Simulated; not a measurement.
# Te2Tm2, a composed functional: a self-consistent calculation at fixed positions

Program: an electronic-structure code (development build), plane waves with its own PAW datasets. The cell is strained, with displaced atoms. It was generated, and needn't be a real material.

## Input

Lengths are in Å, energies in eV and positions fractional. Keys for the starting density, mixing and convergence are left out.

```yaml
crystal:
  lattice:
    - [-2.837601, 6.109891, 2.903581]
    - [3.338963, 0.048246, 3.30845]
    - [3.477051, 3.419592, -0.089842]
  atoms:
    - { symbol: Te, position: [0.992362, 0.000843, 0.987361] }
    - { symbol: Te, position: [0.512424, 0.525051, 0.998256] }
    - { symbol: Tm, position: [0.252936, 0.767144, 0.508317] }
    - { symbol: Tm, position: [0.75214, 0.245321, 0.505491] }
kpoints:
  mp_grid: { grid: [3, 5, 5], shift: [0.5, 0.5, 0.5] }
magnetization:
  spin_polarized: false
scf:
  occupations: { method: fermi_dirac }
  lower_state_search: "off"
hamiltonian:
  pseudopotentials: { kind: paw }
  xc:
    exchange: { pbe: { weight: 1.0, kappa: 0.835, mu: 0.2596 } }
    correlation: pbe
basis:
  ecutwfc: 420
```

## Result

- Free energy: -39966.3567 eV per cell, -9991.5892 eV per atom (its zero depends on the PAW datasets)
- Energy extrapolated to zero smearing: -39965.9927 eV per cell
- Valence electrons: 78
- k-points at the start of the run: 38
- Spin: not polarised

Electrons near each atom are the smooth valence density's integral over a sphere (radii in Å: Te 1.40, Tm 1.40). The spheres may overlap, only waves up to 11 Å⁻¹ are summed, and the values aren't ionic charges.

| Atom | Electrons |
|---|---|
| Te 1 | 14.21 |
| Te 2 | 14.22 |
| Tm 3 | 20.80 |
| Tm 4 | 20.83 |

Long-wave Fourier components of the smooth valence density, as the integral over the cell of the density times exp(-iG·r), in electrons:

| h k l | d, Å | Re | Im |
|---|---|---|---|
| 1 0 0 | 6.897 | -0.08 | 1.81 |
| 1 0 1 | 4.096 | 0.34 | 2.27 |
| 0 1 1 | 4.077 | -2.72 | 2.86 |
| 0 1 0 | 4.012 | 2.63 | 1.67 |
| 0 0 1 | 3.970 | -12.8 | 2.64 |
| 1 1 1 | 3.823 | -12.9 | 2.35 |
| 1 -1 0 | 3.752 | -12.8 | 0.68 |
| 2 0 0 | 3.449 | -13.1 | 0.46 |
| 1 -1 -1 | 3.263 | 53.1 | 2.62 |
| 1 1 0 | 3.240 | 52.7 | -3.73 |
| 2 0 1 | 3.198 | 52.3 | -2.17 |
| 1 0 -1 | 3.024 | -0.17 | 0.52 |
| 2 1 1 | 2.902 | 2.84 | 4.00 |
| 2 -1 0 | 2.863 | -2.02 | 0.88 |

This state isn't known to be the ground state. Spin polarisation was switched off, and a magnetic state may lie much lower.
